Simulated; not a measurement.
# GaNi2, PBE: a self-consistent calculation at fixed positions

Program: an electronic-structure code (development build), plane waves with its own PAW datasets. The cell is a crystal's, with a point defect. It was generated, and needn't be a real material.

## Input

Lengths are in Å, energies in eV and positions fractional. Keys for the starting density, mixing and convergence are left out.

```yaml
crystal:
  lattice:
    - [-0.016826, 3.006034, 2.945631]
    - [3.012187, 0.005977, 2.922828]
    - [3.016806, 2.98785, 0.001358]
  atoms:
    - { symbol: Ga, position: [0.95977, 0.015344, 0.992548] }
    - { symbol: Ni, position: [0.235384, 0.25081, 0.308758] }
    - { symbol: Ni, position: [0.758395, 0.742917, 0.753297] }
kpoints:
  mp_grid: { grid: [5, 5, 5], shift: [0.0, 0.5, 0.5] }
magnetization:
  spin_polarized: false
scf:
  occupations: { method: fermi_dirac }
  lower_state_search: "off"
hamiltonian:
  pseudopotentials: { kind: paw }
  xc: pbe
basis:
  ecutwfc: 420
```

## Result

- Free energy: -15461.6567 eV per cell, -5153.8856 eV per atom (its zero depends on the PAW datasets)
- Energy extrapolated to zero smearing: -15461.6258 eV per cell
- Valence electrons: 49
- k-points at the start of the run: 63
- Spin: not polarised

Electrons near each atom are the smooth valence density's integral over a sphere (radii in Å: Ga 1.40, Ni 1.38). The spheres may overlap, only waves up to 11 Å⁻¹ are summed, and the values aren't ionic charges.

| Atom | Electrons |
|---|---|
| Ga 1 | 12.19 |
| Ni 2 | 17.35 |
| Ni 3 | 17.35 |

Long-wave Fourier components of the smooth valence density, as its integral over the cell times exp(-iG·r), in electrons:

| h k l | d, Å | Re | Im |
|---|---|---|---|
| 1 0 0 | 3.467 | 11.5 | 2.48 |
| 1 1 1 | 3.441 | 13.1 | 1.40 |
| 0 0 1 | 3.438 | 4.71 | 1.45 |
| 0 1 0 | 3.431 | 8.89 | -0.95 |
| 0 1 1 | 3.023 | -17.2 | 4.22 |
| 1 0 1 | 2.994 | -17.9 | 7.44 |
| 1 1 0 | 2.933 | -17.9 | 0.34 |
| 1 -1 0 | 2.131 | 28.8 | 2.48 |
| 1 1 2 | 2.123 | 26.7 | -5.43 |
| 1 0 -1 | 2.113 | 27.8 | 5.99 |
| 2 1 1 | 2.104 | 28.1 | 0.21 |
| 1 2 1 | 2.098 | 28.5 | -2.16 |
| 0 1 -1 | 2.087 | 28.0 | 3.56 |
| 1 -1 -1 | 1.823 | 0.98 | 0.87 |

This state isn't known to be the ground state.
